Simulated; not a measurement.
# OI, r2SCAN: a self-consistent calculation at fixed positions

Program: an electronic-structure code (development build), plane waves with its own PAW datasets. The system is an isolated atom, molecule or cluster in a periodic box.

## Input

Lengths are in Å, energies in eV and positions fractional. Keys for the starting density, mixing and convergence are left out.

```yaml
crystal:
  lattice:
    - [9.765385, 0.0, 0.0]
    - [0.0, 9.765385, 0.0]
    - [0.0, 0.0, 9.765385]
  atoms:
    - { symbol: O, position: [0.5, 0.5, 0.392632884], spin: 1.0 }
    - { symbol: I, position: [0.5, 0.5, 0.607367116], spin: 1.0 }
kpoints:
  mp_grid: { grid: [1, 1, 1], shift: [0.0, 0.0, 0.0] }
magnetization:
  spin_polarized: true
scf:
  occupations: { method: gaussian, width: 0.0377 }
hamiltonian:
  pseudopotentials: { kind: paw }
  xc: r2scan
basis:
  ecutwfc: 500
total_charge: 1
```

## Result

- Free energy: -8084.8219 eV per cell, -4042.4110 eV per atom (its zero depends on the PAW datasets)
- Energy extrapolated to zero smearing: -8084.8219 eV per cell
- Valence electrons: 22
- k-points at the start of the run: 1
- Spin: collinear
- Total spin moment of the cell: about 2.0 μB

Electrons near each atom are the smooth valence density's integral over a sphere (radii in Å: O 0.95, I 1.40). The spheres may overlap, only waves up to 11 Å⁻¹ are summed, and the values aren't ionic charges. The spin moments are the program's own, from other spheres that don't overlap.

| Atom | Electrons | Spin moment, μB |
|---|---|---|
| O 1 | 5.14 | 1.17 |
| I 2 | 14.69 | 0.21 |

Long-wave Fourier components of the smooth valence density, as its integral over the cell times exp(-iG·r), in electrons:

| h k l | d, Å | Re | Im |
|---|---|---|---|
| 0 0 1 | 9.765 | -16.5 | 5.92 |
| 0 1 0 | 9.765 | -21.0 | 0.00 |
| 1 0 0 | 9.765 | -21.0 | 0.00 |
| 0 1 1 | 6.905 | 15.7 | -5.57 |
| 0 1 -1 | 6.905 | 15.7 | 5.57 |
| 1 0 1 | 6.905 | 15.7 | -5.57 |
| 1 0 -1 | 6.905 | 15.7 | 5.57 |
| 1 1 0 | 6.905 | 20.0 | 0.00 |
| 1 -1 0 | 6.905 | 20.0 | 0.00 |
| 1 1 1 | 5.638 | -15.0 | 5.26 |
| 1 1 -1 | 5.638 | -15.0 | -5.26 |
| 1 -1 1 | 5.638 | -15.0 | 5.26 |
| 1 -1 -1 | 5.638 | -15.0 | -5.26 |
| 0 0 2 | 4.883 | 4.20 | -7.90 |

This state isn't known to be the ground state.
